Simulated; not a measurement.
# Tl4Pd2Sr2, PBE with spin-orbit coupling: a self-consistent calculation at fixed positions

Program: an electronic-structure code (development build), plane waves with its own PAW datasets. The cell is strained, with displaced atoms. It was generated, and needn't be a real material.

## Input

Lengths are in Å, energies in eV and positions fractional. Keys for the starting density, mixing and convergence are left out.

```yaml
crystal:
  lattice:
    - [4.519214, -0.020492, -0.000863]
    - [2.284693, -5.523832, -0.015783]
    - [0.001563, -0.022726, -8.271057]
  atoms:
    - { symbol: Tl, position: [0.169715, 0.661663, 0.437582] }
    - { symbol: Tl, position: [0.899013, 0.252548, 0.94097] }
    - { symbol: Tl, position: [0.828953, 0.264969, 0.527411] }
    - { symbol: Tl, position: [0.174097, 0.702571, 0.034304] }
    - { symbol: Pd, position: [0.339603, 0.42958, 0.731368], spin: 1, spin_axis: [0.00019, -0.00275, -1.0] }
    - { symbol: Pd, position: [0.746688, 0.555187, 0.265332], spin: 1, spin_axis: [0.00019, -0.00275, -1.0] }
    - { symbol: Sr, position: [0.423523, 0.168932, 0.214463] }
    - { symbol: Sr, position: [0.518091, 0.883635, 0.804559] }
kpoints:
  mp_grid: { grid: [4, 3, 2], shift: [0.0, 0.0, 0.5] }
magnetization:
  noncollinear: true
  spin_orbit: true
scf:
  occupations: { method: fermi_dirac }
hamiltonian:
  pseudopotentials: { kind: paw_fr }
  xc: pbe
basis:
  ecutwfc: 420
```

## Result

- Free energy: -66961.5605 eV per cell, -8370.1951 eV per atom (its zero depends on the PAW datasets)
- Energy extrapolated to zero smearing: -66961.4996 eV per cell
- Valence electrons: 108
- k-points at the start of the run: 24
- Spin: spinor wavefunctions, with every site's spin moment under 0.01 μB

Electrons near each atom are the smooth valence density's integral over a sphere (radii in Å: Tl 1.40, Pd 1.40, Sr 1.40). The spheres may overlap, only waves up to 11 Å⁻¹ are summed, and the values aren't ionic charges.

| Atom | Electrons |
|---|---|
| Tl 1 | 11.40 |
| Tl 2 | 11.41 |
| Tl 3 | 11.39 |
| Tl 4 | 11.41 |
| Pd 5 | 17.27 |
| Pd 6 | 17.31 |
| Sr 7 | 8.08 |
| Sr 8 | 8.10 |

Long-wave Fourier components of the smooth valence density, as its integral over the cell times exp(-iG·r), in electrons:

| h k l | d, Å | Re | Im |
|---|---|---|---|
| 0 0 1 | 8.271 | 1.27 | -1.06 |
| 0 1 0 | 5.513 | -29.6 | -4.96 |
| 0 1 1 | 4.599 | 19.7 | 6.87 |
| 0 1 -1 | 4.576 | -3.62 | -2.09 |
| 1 1 0 | 4.195 | 10.8 | 2.27 |
| 1 0 0 | 4.168 | 0.65 | -2.71 |
| 0 0 2 | 4.136 | -8.32 | 6.42 |
| 1 1 1 | 3.745 | -15.2 | 2.73 |
| 1 1 -1 | 3.738 | 9.81 | -9.94 |
| 1 0 -1 | 3.725 | -13.9 | 3.03 |
| 1 0 1 | 3.720 | 14.3 | -10.1 |
| 0 1 2 | 3.317 | 6.69 | 0.90 |
| 0 1 -2 | 3.300 | 17.0 | 0.92 |
| 1 1 2 | 2.949 | 31.2 | -0.46 |

This state isn't known to be the ground state.
